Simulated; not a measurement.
# Bi8O8Br, r2SCAN: a self-consistent calculation at fixed positions

Program: an electronic-structure code (development build), plane waves with its own PAW datasets. The system is an isolated atom, molecule or cluster in a periodic box.

## Input

Lengths are in Å, energies in eV and positions fractional. Keys for the starting density, mixing and convergence are left out.

```yaml
crystal:
  lattice:
    - [17.482691, 0.0, 0.0]
    - [0.0, 17.482691, 0.0]
    - [0.0, 0.0, 17.482691]
  atoms:
    - { symbol: Bi, position: [0.387198012, 0.387198012, 0.619805143] }
    - { symbol: Bi, position: [0.387198012, 0.387198012, 0.380194857] }
    - { symbol: Bi, position: [0.387198012, 0.612801988, 0.619805143] }
    - { symbol: Bi, position: [0.387198012, 0.612801988, 0.380194857] }
    - { symbol: O, position: [0.387198012, 0.5, 0.684193109] }
    - { symbol: O, position: [0.387198012, 0.5, 0.315806891] }
    - { symbol: Bi, position: [0.612801988, 0.387198012, 0.619805143] }
    - { symbol: Bi, position: [0.612801988, 0.387198012, 0.380194857] }
    - { symbol: O, position: [0.5, 0.387198012, 0.684193109] }
    - { symbol: O, position: [0.5, 0.387198012, 0.315806891] }
    - { symbol: Br, position: [0.5, 0.5, 0.5] }
    - { symbol: Bi, position: [0.612801988, 0.612801988, 0.619805143] }
    - { symbol: Bi, position: [0.612801988, 0.612801988, 0.380194857] }
    - { symbol: O, position: [0.612801988, 0.5, 0.684193109] }
    - { symbol: O, position: [0.5, 0.612801988, 0.684193109] }
    - { symbol: O, position: [0.612801988, 0.5, 0.315806891] }
    - { symbol: O, position: [0.5, 0.612801988, 0.315806891] }
kpoints:
  mp_grid: { grid: [1, 1, 1], shift: [0.0, 0.0, 0.0] }
magnetization:
  spin_polarized: false
scf:
  occupations: { method: fermi_dirac }
  lower_state_search: "off"
hamiltonian:
  pseudopotentials: { kind: paw }
  xc: r2scan
basis:
  ecutwfc: 500
```

## Result

- Free energy: -106608.2161 eV per cell, -6271.0715 eV per atom (its zero depends on the PAW datasets)
- Energy extrapolated to zero smearing: -106607.9700 eV per cell
- Valence electrons: 175
- k-points at the start of the run: 1
- Spin: not polarised

Electrons near each atom are the smooth valence density's integral over a sphere (radii in Å: Bi 1.40, O 0.95, Br 1.40). The spheres may overlap, only waves up to 11 Å⁻¹ are summed, and the values aren't ionic charges.

| Atom | Electrons |
|---|---|
| Bi 1 | 12.61 |
| Bi 2 | 12.61 |
| Bi 3 | 12.61 |
| Bi 4 | 12.61 |
| O 5 | 5.46 |
| O 6 | 5.46 |
| Bi 7 | 12.61 |
| Bi 8 | 12.61 |
| O 9 | 5.46 |
| O 10 | 5.46 |
| Br 11 | 6.01 |
| Bi 12 | 12.61 |
| Bi 13 | 12.61 |
| O 14 | 5.46 |
| O 15 | 5.46 |
| O 16 | 5.46 |
| O 17 | 5.46 |

Long-wave Fourier components of the smooth valence density, as its integral over the cell times exp(-iG·r), in electrons:

| h k l | d, Å | Re | Im |
|---|---|---|---|
| 0 0 1 | 17.483 | -111 | 0.00 |
| 0 1 0 | 17.483 | -138 | 0.00 |
| 1 0 0 | 17.483 | -138 | 0.00 |
| 0 1 1 | 12.362 | 86.4 | 0.00 |
| 0 1 -1 | 12.362 | 86.4 | 0.00 |
| 1 0 1 | 12.362 | 86.4 | 0.00 |
| 1 0 -1 | 12.362 | 86.4 | 0.00 |
| 1 1 0 | 12.362 | 109 | 0.00 |
| 1 -1 0 | 12.362 | 109 | 0.00 |
| 1 1 1 | 10.094 | -67.8 | 0.00 |
| 1 1 -1 | 10.094 | -67.8 | 0.00 |
| 1 -1 1 | 10.094 | -67.8 | 0.00 |
| 1 -1 -1 | 10.094 | -67.8 | 0.00 |
| 0 0 2 | 8.741 | -19.2 | 0.00 |

This state isn't known to be the ground state.
